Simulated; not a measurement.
# GaIr3C, r2SCAN: a self-consistent calculation at fixed positions

Program: an electronic-structure code (development build), plane waves with its own PAW datasets. The cell is a known structure type with other elements put in, then strained and with its atoms displaced. It was generated, and needn't be a real material.

## Input

Lengths are in Å, energies in eV and positions fractional. Keys for the starting density, mixing and convergence are left out.

```yaml
crystal:
  lattice:
    - [3.885434, 0.007867, -0.021661]
    - [0.007867, 3.924646, 0.01722]
    - [-0.021661, 0.01722, 3.887462]
  atoms:
    - { symbol: Ga, position: [0.012122, 0.988256, 0.008966] }
    - { symbol: Ir, position: [0.004904, 0.496609, 0.496873] }
    - { symbol: Ir, position: [0.495479, 0.998837, 0.500507] }
    - { symbol: Ir, position: [0.507533, 0.504268, 0.999848] }
    - { symbol: C, position: [0.49576, 0.510379, 0.500838] }
kpoints:
  mp_grid: { grid: [5, 5, 5], shift: [0.0, 0.5, 0.5] }
magnetization:
  spin_polarized: false
scf:
  occupations: { method: fermi_dirac, width: 0.0137 }
  lower_state_search: "off"
hamiltonian:
  pseudopotentials: { kind: paw }
  xc: r2scan
basis:
  ecutwfc: 500
```

## Result

- Free energy: -39885.2513 eV per cell, -7977.0503 eV per atom (its zero depends on the PAW datasets)
- Energy extrapolated to zero smearing: -39885.2499 eV per cell
- Valence electrons: 68
- k-points at the start of the run: 63
- Spin: not polarised

Electrons near each atom are the smooth valence density's integral over a sphere (radii in Å: Ga 1.40, Ir 1.40, C 1.06). The spheres may overlap, only waves up to 11 Å⁻¹ are summed, and the values aren't ionic charges.

| Atom | Electrons |
|---|---|
| Ga 1 | 12.27 |
| Ir 2 | 16.73 |
| Ir 3 | 16.70 |
| Ir 4 | 16.73 |
| C 5 | 4.91 |

Long-wave Fourier components of the smooth valence density, as its integral over the cell times exp(-iG·r), in electrons:

| h k l | d, Å | Re | Im |
|---|---|---|---|
| 0 1 0 | 3.925 | -4.87 | 1.11 |
| 0 0 1 | 3.887 | -4.82 | -0.76 |
| 1 0 0 | 3.885 | -4.82 | -1.01 |
| 0 1 1 | 2.774 | 1.46 | 0.57 |
| 1 1 0 | 2.767 | 1.46 | -1.04 |
| 1 0 -1 | 2.763 | 1.50 | 1.11 |
| 1 -1 0 | 2.755 | 1.39 | -0.99 |
| 0 1 -1 | 2.750 | 1.42 | 1.17 |
| 1 0 1 | 2.733 | 1.44 | -0.34 |
| 1 -1 -1 | 2.263 | 27.0 | -1.37 |
| 1 1 -1 | 2.256 | 26.9 | 0.01 |
| 1 1 1 | 2.252 | 26.9 | -0.58 |
| 1 -1 1 | 2.233 | 26.5 | -1.93 |
| 0 2 0 | 1.962 | 24.5 | 0.87 |

This state isn't known to be the ground state.
